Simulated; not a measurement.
# Cr2P2, PBE +U: a self-consistent calculation at fixed positions

Program: an electronic-structure code (development build), plane waves with its own PAW datasets. The cell is a known structure type with other elements put in, at an estimated volume. It was generated, and needn't be a real material.

## Input

Lengths are in Å, energies in eV and positions fractional. Keys for the starting density, mixing and convergence are left out.

```yaml
crystal:
  lattice:
    - [4.92732441, 2.46366221, 2.46366221]
    - [2.46366221, 4.92732441, 2.46366221]
    - [2.46366221, 2.46366221, 4.92732441]
  atoms:
    - { symbol: Cr, position: [0.0, 0.0, 0.0], spin: 3.0 }
    - { symbol: Cr, position: [0.5, 0.5, 0.5], spin: 3.0 }
    - { symbol: P, position: [0.25, 0.25, 0.25] }
    - { symbol: P, position: [0.75, 0.75, 0.75] }
kpoints:
  mp_grid: { grid: [6, 6, 6], shift: [0.0, 0.0, 0.0] }
magnetization:
  spin_polarized: true
scf:
  occupations: { method: fermi_dirac }
hamiltonian:
  pseudopotentials: { kind: paw }
  xc: pbe
  hubbard:
    projectors: all-electron-ortho-atomic
    sites: [{ species: Cr, l: d, u_eff: 5.82 }]
basis:
  ecutwfc: 420
```

## Result

- Free energy: -8260.8737 eV per cell, -2065.2184 eV per atom (its zero depends on the PAW datasets)
- Energy extrapolated to zero smearing: -8260.8450 eV per cell
- Valence electrons: 38
- k-points at the start of the run: 32
- Spin: collinear
- Total spin moment of the cell: about 6.3 μB

Electrons near each atom are the smooth valence density's integral over a sphere (radii in Å: Cr 1.40, P 1.39). The spheres may overlap, only waves up to 11 Å⁻¹ are summed, and the values aren't ionic charges. The spin moments are the program's own, from other spheres that don't overlap.

| Atom | Electrons | Spin moment, μB |
|---|---|---|
| Cr 1 | 13.42 | 3.34 |
| Cr 2 | 13.42 | 3.34 |
| P 3 | 4.80 | -0.43 |
| P 4 | 4.80 | -0.43 |

Long-wave Fourier components of the smooth valence density, as the integral over the cell of the density times exp(-iG·r), in electrons:

| h k l | d, Å | Re | Im |
|---|---|---|---|
| 2 2 2 | 2.845 | 14.9 | 0.00 |
| 1 0 1 | 2.845 | 14.9 | 0.00 |
| 0 1 1 | 2.845 | 14.9 | 0.00 |
| 1 1 0 | 2.845 | 14.9 | 0.00 |
| 2 1 1 | 2.464 | 18.3 | 0.00 |
| 1 1 2 | 2.464 | 18.3 | 0.00 |
| 1 2 1 | 2.464 | 18.3 | 0.00 |
| 3 3 2 | 1.742 | 11.3 | 0.00 |
| 3 2 3 | 1.742 | 11.3 | 0.00 |
| 2 3 3 | 1.742 | 11.3 | 0.00 |
| 1 0 -1 | 1.742 | 11.3 | 0.00 |
| 1 -1 0 | 1.742 | 11.3 | 0.00 |
| 0 1 -1 | 1.742 | 11.3 | 0.00 |
| 4 3 3 | 1.486 | 9.34 | 0.00 |

This state isn't known to be the ground state.
